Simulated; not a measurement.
# Si4Hf4, PBE: a self-consistent calculation at fixed positions

Program: an electronic-structure code (development build), plane waves with its own PAW datasets. The cell is disordered. It was generated, and needn't be a real material.

## Input

Lengths are in Å, energies in eV and positions fractional. Keys for the starting density, mixing and convergence are left out.

```yaml
crystal:
  lattice:
    - [6.056944, 0.488593, 0.257297]
    - [0.638013, 4.907476, 0.411853]
    - [0.510114, 0.655902, 5.300263]
  atoms:
    - { symbol: Si, position: [0.054314, 0.215001, 0.607398] }
    - { symbol: Si, position: [0.958772, 0.237777, 0.061299] }
    - { symbol: Si, position: [0.620986, 0.418608, 0.898913] }
    - { symbol: Si, position: [0.29098, 0.800151, 0.729166] }
    - { symbol: Hf, position: [0.819312, 0.846327, 0.877006] }
    - { symbol: Hf, position: [0.675474, 0.506959, 0.394926] }
    - { symbol: Hf, position: [0.417089, 0.10485, 0.278904] }
    - { symbol: Hf, position: [0.130312, 0.682195, 0.300923] }
kpoints:
  mp_grid: { grid: [3, 4, 4], shift: [0.5, 0.5, 0.0] }
magnetization:
  spin_polarized: false
scf:
  occupations: { method: fermi_dirac }
  lower_state_search: "off"
hamiltonian:
  pseudopotentials: { kind: paw }
  xc: pbe
basis:
  ecutwfc: 420
```

## Result

- Free energy: -65427.8183 eV per cell, -8178.4773 eV per atom (its zero depends on the PAW datasets)
- Energy extrapolated to zero smearing: -65427.7040 eV per cell
- Valence electrons: 120
- k-points at the start of the run: 24
- Spin: not polarised

Electrons near each atom are the smooth valence density's integral over a sphere (radii in Å: Si 1.40, Hf 1.40). The spheres may overlap, only waves up to 11 Å⁻¹ are summed, and the values aren't ionic charges.

| Atom | Electrons |
|---|---|
| Si 1 | 3.77 |
| Si 2 | 3.61 |
| Si 3 | 3.76 |
| Si 4 | 3.47 |
| Hf 5 | 24.10 |
| Hf 6 | 24.15 |
| Hf 7 | 24.15 |
| Hf 8 | 24.04 |

Long-wave Fourier components of the smooth valence density, as its integral over the cell times exp(-iG·r), in electrons:

| h k l | d, Å | Re | Im |
|---|---|---|---|
| 1 0 0 | 5.912 | -2.22 | 12.2 |
| 0 0 1 | 5.210 | -10.6 | -36.4 |
| 0 1 0 | 4.765 | -1.84 | 21.6 |
| 1 0 1 | 4.132 | -12.8 | 23.0 |
| 1 1 0 | 4.101 | -10.3 | 15.2 |
| 0 1 1 | 3.906 | 15.8 | 18.7 |
| 1 0 -1 | 3.719 | 34.5 | -7.11 |
| 1 1 1 | 3.674 | -11.6 | 21.9 |
| 1 -1 0 | 3.413 | 2.36 | -35.5 |
| 0 1 -1 | 3.224 | 26.0 | -5.22 |
| 1 -1 -1 | 2.959 | 43.2 | -10.3 |
| 2 0 0 | 2.956 | -13.0 | -3.56 |
| 1 1 -1 | 2.905 | -7.90 | 16.0 |
| 1 -1 1 | 2.761 | -19.1 | 44.0 |

This state isn't known to be the ground state.
